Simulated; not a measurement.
# F6CoSn, a composed functional: a self-consistent calculation at fixed positions

Program: an electronic-structure code (development build), plane waves with its own PAW datasets. The cell matches entry 1537435 of the Crystallography Open Database, at 1.045 times its volume per atom.

## Input

Lengths are in Å, energies in eV and positions fractional. Keys for the starting density, mixing and convergence are left out.

```yaml
crystal:
  lattice:
    - [2.64369469, 1.52634177, 4.71241242]
    - [-2.64369469, 1.52634177, 4.71241242]
    - [0.0, -3.05267339, 4.71241242]
  atoms:
    - { symbol: F, position: [0.421, 0.809, 0.019] }
    - { symbol: F, position: [0.019, 0.421, 0.809] }
    - { symbol: F, position: [0.809, 0.019, 0.421] }
    - { symbol: F, position: [0.579, 0.191, 0.981] }
    - { symbol: F, position: [0.981, 0.579, 0.191] }
    - { symbol: F, position: [0.191, 0.981, 0.579] }
    - { symbol: Co, position: [0.5, 0.5, 0.5] }
    - { symbol: Sn, position: [0.0, 0.0, 0.0] }
kpoints:
  mp_grid: { grid: [4, 4, 4], shift: [0.0, 0.0, 0.0] }
magnetization:
  spin_polarized: false
scf:
  occupations: { method: fermi_dirac }
  lower_state_search: "off"
hamiltonian:
  pseudopotentials: { kind: paw }
  xc:
    exchange: { pbe: { weight: 1.0, kappa: 0.848, mu: 0.2613 } }
    correlation: pbesol
basis:
  ecutwfc: 420
```

## Result

- Free energy: -16097.3016 eV per cell, -2012.1627 eV per atom (its zero depends on the PAW datasets)
- Energy extrapolated to zero smearing: -16097.1499 eV per cell
- Valence electrons: 73
- k-points at the start of the run: 14
- Spin: not polarised

Electrons near each atom are the smooth valence density's integral over a sphere (radii in Å: F 0.96, Co 1.39, Sn 1.40). The spheres may overlap, only waves up to 11 Å⁻¹ are summed, and the values aren't ionic charges.

| Atom | Electrons |
|---|---|
| F 1 | 6.66 |
| F 2 | 6.66 |
| F 3 | 6.66 |
| F 4 | 6.66 |
| F 5 | 6.66 |
| F 6 | 6.66 |
| Co 7 | 15.48 |
| Sn 8 | 12.62 |

Long-wave Fourier components of the smooth valence density, as its integral over the cell times exp(-iG·r), in electrons:

| h k l | d, Å | Re | Im |
|---|---|---|---|
| 1 1 1 | 4.712 | -3.74 | 0.00 |
| 0 1 0 | 4.356 | 1.93 | 0.00 |
| 1 0 0 | 4.356 | 1.93 | 0.00 |
| 0 0 1 | 4.356 | 1.93 | 0.00 |
| 0 1 1 | 3.843 | 19.0 | 0.00 |
| 1 0 1 | 3.843 | 19.0 | 0.00 |
| 1 1 0 | 3.843 | 19.0 | 0.00 |
| 1 1 2 | 2.798 | 23.1 | 0.00 |
| 1 2 1 | 2.798 | 23.1 | 0.00 |
| 2 1 1 | 2.798 | 23.1 | 0.00 |
| 1 -1 0 | 2.644 | 5.40 | 0.00 |
| 0 1 -1 | 2.644 | 5.40 | 0.00 |
| 1 0 -1 | 2.644 | 5.40 | 0.00 |
| 1 2 2 | 2.406 | -9.01 | 0.00 |

This state isn't known to be the ground state.
